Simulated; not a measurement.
# BH3, a composed functional: a self-consistent calculation at fixed positions

Program: an electronic-structure code (development build), plane waves with its own PAW datasets. The system is an isolated atom, molecule or cluster in a periodic box.

## Input

Lengths are in Å, energies in eV and positions fractional. Keys for the starting density, mixing and convergence are left out.

```yaml
crystal:
  lattice:
    - [9.592338, 0.0, 0.0]
    - [0.0, 9.060477, 0.0]
    - [0.0, 0.0, 8.831868]
  atoms:
    - { symbol: B, position: [0.490998041, 0.482156396, 0.516736873] }
    - { symbol: H, position: [0.399689134, 0.423151385, 0.565895528] }
    - { symbol: H, position: [0.472095266, 0.576848615, 0.434104472] }
    - { symbol: H, position: [0.600310866, 0.445631787, 0.541131851] }
kpoints:
  mp_grid: { grid: [1, 1, 1], shift: [0, 0, 0] }
magnetization:
  spin_polarized: false
scf:
  occupations: { method: fixed }
hamiltonian:
  pseudopotentials: { kind: paw }
  xc:
    exchange: pbe
    correlation: pbe
    exx: [{ coeff: 0.306, omega: 0.454 }, { coeff: 0.094 }]
basis:
  ecutwfc: 420
```

## Result

- Free energy: -202.6437 eV per cell, -50.6609 eV per atom (its zero depends on the PAW datasets)
- Valence electrons: 6
- k-points at the start of the run: 1
- Spin: not polarised

Electrons near each atom are the smooth valence density's integral over a sphere (radii in Å: B 1.15, H 0.66). The spheres may overlap, only waves up to 11 Å⁻¹ are summed, and the values aren't ionic charges.

| Atom | Electrons |
|---|---|
| B 1 | 3.37 |
| H 2 | 0.87 |
| H 3 | 0.84 |
| H 4 | 0.86 |

Long-wave Fourier components of the smooth valence density, as its integral over the cell times exp(-iG·r), in electrons:

| h k l | d, Å | Re | Im |
|---|---|---|---|
| 1 0 0 | 9.592 | -5.23 | -0.32 |
| 0 1 0 | 9.060 | -5.32 | -0.63 |
| 0 0 1 | 8.832 | -5.41 | 0.53 |
| 1 1 0 | 6.587 | 4.64 | 0.71 |
| 1 -1 0 | 6.587 | 4.66 | -0.20 |
| 1 0 1 | 6.497 | 4.76 | -0.12 |
| 1 0 -1 | 6.497 | 4.69 | 0.64 |
| 0 1 1 | 6.324 | 5.35 | 0.10 |
| 0 1 -1 | 6.324 | 4.27 | 1.03 |
| 1 1 1 | 5.280 | -4.70 | -0.36 |
| 1 1 -1 | 5.280 | -3.72 | -0.87 |
| 1 -1 1 | 5.280 | -3.76 | 0.64 |
| 1 -1 -1 | 5.280 | -4.66 | -0.21 |
| 2 0 0 | 4.796 | 3.41 | 0.53 |

This state isn't known to be the ground state.
